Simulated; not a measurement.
# Sn6SrPb, PBE with spin-orbit coupling: a self-consistent calculation at fixed positions

Program: an electronic-structure code (development build), plane waves with its own PAW datasets. The cell is a known structure type with other elements put in, at an estimated volume. It was generated, and needn't be a real material.

## Input

Lengths are in Å, energies in eV and positions fractional. Keys for the starting density, mixing and convergence are left out.

```yaml
crystal:
  lattice:
    - [5.864568, 0.0, 0.0]
    - [-0.697436, 5.822951, 0.0]
    - [-0.697436, -0.785958, 5.769664]
  atoms:
    - { symbol: Sn, position: [0.272, 0.272, 0.861] }
    - { symbol: Sn, position: [0.861, 0.272, 0.272] }
    - { symbol: Sn, position: [0.272, 0.861, 0.272] }
    - { symbol: Sn, position: [0.728, 0.728, 0.139] }
    - { symbol: Sn, position: [0.728, 0.139, 0.728] }
    - { symbol: Sn, position: [0.139, 0.728, 0.728] }
    - { symbol: Sr, position: [0.5, 0.5, 0.5] }
    - { symbol: Pb, position: [0.0, 0.0, 0.0] }
kpoints:
  mp_grid: { grid: [3, 3, 3], shift: [0.5, 0.5, 0.5] }
magnetization:
  noncollinear: true
  spin_orbit: true
scf:
  occupations: { method: fermi_dirac }
hamiltonian:
  pseudopotentials: { kind: paw_fr }
  xc: pbe
basis:
  ecutwfc: 420
```

## Result

- Free energy: -51635.1470 eV per cell, -6454.3934 eV per atom (its zero depends on the PAW datasets)
- Energy extrapolated to zero smearing: -51635.0386 eV per cell
- Valence electrons: 108
- k-points at the start of the run: 6
- Spin: spinor wavefunctions, with every site's spin moment under 0.01 μB

Electrons near each atom are the smooth valence density's integral over a sphere (radii in Å: Sn 1.40, Sr 1.40, Pb 1.40). The spheres may overlap, only waves up to 11 Å⁻¹ are summed, and the values aren't ionic charges.

| Atom | Electrons |
|---|---|
| Sn 1 | 12.50 |
| Sn 2 | 12.50 |
| Sn 3 | 12.50 |
| Sn 4 | 12.50 |
| Sn 5 | 12.50 |
| Sn 6 | 12.50 |
| Sr 7 | 8.27 |
| Pb 8 | 13.35 |

Long-wave Fourier components of the smooth valence density, as its integral over the cell times exp(-iG·r), in electrons:

| h k l | d, Å | Re | Im |
|---|---|---|---|
| 0 0 1 | 5.770 | 12.3 | 0.00 |
| 0 1 0 | 5.770 | 12.3 | 0.00 |
| 1 0 0 | 5.770 | 12.3 | 0.00 |
| 0 1 -1 | 4.386 | 1.97 | 0.00 |
| 1 0 -1 | 4.386 | 1.97 | 0.00 |
| 1 -1 0 | 4.386 | 1.97 | 0.00 |
| 1 0 1 | 3.829 | 22.6 | 0.00 |
| 0 1 1 | 3.829 | 22.6 | 0.00 |
| 1 1 0 | 3.829 | 22.6 | 0.00 |
| 1 -1 1 | 3.492 | 19.3 | 0.00 |
| 1 1 -1 | 3.492 | 19.3 | 0.00 |
| 1 -1 -1 | 3.492 | 19.3 | 0.00 |
| 1 1 1 | 2.956 | -37.1 | 0.00 |
| 0 0 2 | 2.885 | -21.4 | 0.00 |

This state isn't known to be the ground state.
